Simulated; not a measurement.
# Cs2Y2Cd2Se6, r2SCAN: a self-consistent calculation at fixed positions

Program: an electronic-structure code (development build), plane waves with its own PAW datasets. The cell is a slab in vacuum. It was generated, and needn't be a real material.

## Input

Lengths are in Å, energies in eV and positions fractional. Keys for the starting density, mixing and convergence are left out.

```yaml
crystal:
  lattice:
    - [4.297688, 0.0, 0.0]
    - [-0.081385, -11.302899, 0.0]
    - [0.0, 0.0, 24.36122369]
  atoms:
    - { symbol: Cs, position: [0.078681, 0.752147, 0.56125092] }
    - { symbol: Cs, position: [0.588587, 0.256178, 0.54694055] }
    - { symbol: "Y", position: [0.074335, 0.001242, 0.39127532] }
    - { symbol: "Y", position: [0.059367, 0.515919, 0.38715615] }
    - { symbol: Cd, position: [0.604995, 0.747114, 0.41691276] }
    - { symbol: Cd, position: [0.598132, 0.261754, 0.36804079] }
    - { symbol: Se, position: [0.585864, 0.954151, 0.46909379] }
    - { symbol: Se, position: [0.059708, 0.462962, 0.65027388] }
    - { symbol: Se, position: [0.109365, 0.067192, 0.65108485] }
    - { symbol: Se, position: [0.544376, 0.562565, 0.47100978] }
    - { symbol: Se, position: [0.108817, 0.731865, 0.34891515] }
    - { symbol: Se, position: [0.061933, 0.256441, 0.43117941] }
kpoints:
  mp_grid: { grid: [4, 2, 1], shift: [0.0, 0.0, 0.0] }
magnetization:
  spin_polarized: false
scf:
  occupations: { method: cold, width: 0.2855 }
  lower_state_search: "off"
hamiltonian:
  pseudopotentials: { kind: paw }
  xc: r2scan
efield:
  axis: 3
  dipole_correction: true
  amplitude: 0.059
basis:
  ecutwfc: 500
```

## Result

- Free energy: -68503.0663 eV per cell, -5708.5889 eV per atom (its zero depends on the PAW datasets)
- Energy extrapolated to zero smearing: -68503.0439 eV per cell
- Valence electrons: 176
- k-points at the start of the run: 6
- Spin: not polarised

Electrons near each atom are the smooth valence density's integral over a sphere (radii in Å: Cs 1.40, Y 1.40, Cd 1.40, Se 1.40). The spheres may overlap, only waves up to 11 Å⁻¹ are summed, and the values aren't ionic charges.

| Atom | Electrons |
|---|---|
| Cs 1 | 6.68 |
| Cs 2 | 6.67 |
| Y 3 | 8.63 |
| Y 4 | 8.73 |
| Cd 5 | 18.83 |
| Cd 6 | 18.72 |
| Se 7 | 15.03 |
| Se 8 | 14.59 |
| Se 9 | 14.58 |
| Se 10 | 15.07 |
| Se 11 | 15.12 |
| Se 12 | 15.12 |

Long-wave Fourier components of the smooth valence density, as its integral over the cell times exp(-iG·r), in electrons:

| h k l | d, Å | Re | Im |
|---|---|---|---|
| 0 0 1 | 24.361 | -137 | -32.2 |
| 0 0 2 | 12.181 | 48.5 | 54.5 |
| 0 1 0 | 11.303 | -4.80 | 1.02 |
| 0 1 1 | 10.253 | 14.3 | -1.19 |
| 0 1 -1 | 10.253 | -8.34 | -5.32 |
| 0 1 2 | 8.285 | -12.1 | 5.89 |
| 0 1 -2 | 8.285 | 14.0 | 10.5 |
| 0 0 3 | 8.120 | 30.1 | -60.3 |
| 0 1 3 | 6.595 | 1.06 | -11.4 |
| 0 1 -3 | 6.595 | -8.94 | -12.5 |
| 0 0 4 | 6.090 | -55.5 | 48.5 |
| 0 2 0 | 5.651 | -14.9 | -7.89 |
| 0 2 1 | 5.505 | 13.5 | 43.2 |
| 0 2 -1 | 5.505 | 11.1 | -32.9 |

This state isn't known to be the ground state.
